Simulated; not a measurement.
# Nb2Ag4, r2SCAN: a self-consistent calculation at fixed positions

Program: an electronic-structure code (development build), plane waves with its own PAW datasets. The cell is a known structure type with other elements put in, at an estimated volume. It was generated, and needn't be a real material.

## Input

Lengths are in Å, energies in eV and positions fractional. Keys for the starting density, mixing and convergence are left out.

```yaml
crystal:
  lattice:
    - [0.0, 3.942958, 3.942958]
    - [3.942958, 0.0, 3.942958]
    - [3.942958, 3.942958, 0.0]
  atoms:
    - { symbol: Nb, position: [0.0, 0.0, 0.0] }
    - { symbol: Nb, position: [0.25, 0.25, 0.25] }
    - { symbol: Ag, position: [0.625, 0.625, 0.625] }
    - { symbol: Ag, position: [0.125, 0.625, 0.625] }
    - { symbol: Ag, position: [0.625, 0.625, 0.125] }
    - { symbol: Ag, position: [0.625, 0.125, 0.625] }
kpoints:
  mp_grid: { grid: [4, 4, 4], shift: [0.0, 0.0, 0.0] }
magnetization:
  spin_polarized: false
scf:
  occupations: { method: fermi_dirac }
  lower_state_search: "off"
hamiltonian:
  pseudopotentials: { kind: paw }
  xc: r2scan
basis:
  ecutwfc: 500
```

## Result

- Free energy: -39539.0361 eV per cell, -6589.8394 eV per atom (its zero depends on the PAW datasets)
- Energy extrapolated to zero smearing: -39538.8866 eV per cell
- Valence electrons: 102
- k-points at the start of the run: 8
- Spin: not polarised

Electrons near each atom are the smooth valence density's integral over a sphere (radii in Å: Nb 1.40, Ag 1.40). The spheres may overlap, only waves up to 11 Å⁻¹ are summed, and the values aren't ionic charges.

| Atom | Electrons |
|---|---|
| Nb 1 | 10.84 |
| Nb 2 | 10.84 |
| Ag 3 | 18.13 |
| Ag 4 | 18.13 |
| Ag 5 | 18.13 |
| Ag 6 | 18.13 |

Long-wave Fourier components of the smooth valence density, as its integral over the cell times exp(-iG·r), in electrons:

| h k l | d, Å | Re | Im |
|---|---|---|---|
| 0 0 1 | 4.553 | -12.8 | 12.8 |
| 0 1 0 | 4.553 | -12.8 | 12.8 |
| 1 0 0 | 4.553 | -12.8 | 12.8 |
| 1 1 1 | 4.553 | -12.8 | -12.8 |
| 0 1 -1 | 2.788 | 12.2 | 0.00 |
| 1 0 -1 | 2.788 | 12.2 | 0.00 |
| 1 1 2 | 2.788 | 12.2 | 0.00 |
| 1 2 1 | 2.788 | 12.2 | 0.00 |
| 1 -1 0 | 2.788 | 12.2 | 0.00 |
| 2 1 1 | 2.788 | 12.2 | 0.00 |
| 0 1 2 | 2.378 | 19.4 | 19.4 |
| 0 2 1 | 2.378 | 19.4 | 19.4 |
| 1 0 2 | 2.378 | 19.4 | 19.4 |
| 1 1 -1 | 2.378 | 19.4 | -19.4 |

This state isn't known to be the ground state.
